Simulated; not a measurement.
# GeS4SrLi2Al4O4, a composed functional: a self-consistent calculation at fixed positions

Program: an electronic-structure code (development build), plane waves with its own PAW datasets. The cell is a stack of two films. It was generated, and needn't be a real material.

## Input

Lengths are in Å, energies in eV and positions fractional. Keys for the starting density, mixing and convergence are left out.

```yaml
crystal:
  lattice:
    - [5.629339, 0.015882, -0.038359]
    - [-0.541639, -5.968702, -0.053016]
    - [-0.054247, 0.076134, 7.860202]
  atoms:
    - { symbol: Ge, position: [0.449057, 0.854267, 0.511192] }
    - { symbol: S, position: [0.502495, 0.480032, 0.5241] }
    - { symbol: S, position: [0.626307, 0.986841, 0.263219] }
    - { symbol: S, position: [0.071954, 0.822534, 0.492779] }
    - { symbol: S, position: [0.11842, 0.524783, 0.108043] }
    - { symbol: Sr, position: [0.962164, 0.333352, 0.523973] }
    - { symbol: Li, position: [0.467307, 0.343079, 0.203037] }
    - { symbol: Li, position: [0.956687, 0.879828, 0.181556] }
    - { symbol: Al, position: [0.093534, 0.785468, 0.782249] }
    - { symbol: Al, position: [0.274801, 0.288141, 0.766993] }
    - { symbol: Al, position: [0.764161, 0.033007, 0.86088] }
    - { symbol: Al, position: [0.593549, 0.53302, 0.860276] }
    - { symbol: O, position: [0.746885, 0.763887, 0.782144] }
    - { symbol: O, position: [0.242712, 0.567433, 0.873883] }
    - { symbol: O, position: [0.144709, 0.070132, 0.872016] }
    - { symbol: O, position: [0.62767, 0.295812, 0.766111] }
kpoints:
  mp_grid: { grid: [3, 3, 3], shift: [0.0, 0.0, 0.5] }
magnetization:
  spin_polarized: false
scf:
  occupations: { method: fermi_dirac }
  lower_state_search: "off"
hamiltonian:
  pseudopotentials: { kind: paw }
  xc: { exchange: { b88: 0.48, slater: 0.52 }, correlation: lda }
basis:
  ecutwfc: 420
```

## Result

- Free energy: -16179.8154 eV per cell, -1011.2385 eV per atom (its zero depends on the PAW datasets)
- Energy extrapolated to zero smearing: -16179.7261 eV per cell
- Valence electrons: 90
- k-points at the start of the run: 14
- Spin: not polarised

Electrons near each atom are the smooth valence density's integral over a sphere (radii in Å: Ge 1.40, S 1.32, Sr 1.40, Li 1.40, Al 1.40, O 0.95). The spheres may overlap, only waves up to 11 Å⁻¹ are summed, and the values aren't ionic charges.

| Atom | Electrons |
|---|---|
| Ge 1 | 13.30 |
| S 2 | 5.51 |
| S 3 | 5.35 |
| S 4 | 5.61 |
| S 5 | 5.27 |
| Sr 6 | 8.18 |
| Li 7 | 2.68 |
| Li 8 | 2.97 |
| Al 9 | 3.36 |
| Al 10 | 3.63 |
| Al 11 | 2.89 |
| Al 12 | 4.17 |
| O 13 | 5.93 |
| O 14 | 5.82 |
| O 15 | 5.82 |
| O 16 | 5.88 |

Long-wave Fourier components of the smooth valence density, as its integral over the cell times exp(-iG·r), in electrons:

| h k l | d, Å | Re | Im |
|---|---|---|---|
| 0 0 1 | 7.859 | -13.1 | 16.6 |
| 0 1 0 | 5.966 | 0.24 | 7.79 |
| 1 0 0 | 5.604 | -5.16 | -4.08 |
| 0 1 -1 | 4.797 | -5.77 | -1.79 |
| 0 1 1 | 4.709 | -3.79 | -9.23 |
| 1 0 -1 | 4.596 | 9.86 | -2.00 |
| 1 0 1 | 4.530 | 9.13 | -3.17 |
| 1 -1 0 | 4.290 | -5.61 | 7.34 |
| 0 0 2 | 3.929 | 5.66 | 5.38 |
| 1 1 0 | 3.907 | 1.18 | -0.44 |
| 1 -1 1 | 3.768 | 14.5 | 1.74 |
| 1 -1 -1 | 3.762 | 7.79 | -10.0 |
| 1 1 -1 | 3.531 | -5.36 | 12.0 |
| 1 1 1 | 3.466 | 5.83 | 19.8 |

This state isn't known to be the ground state.
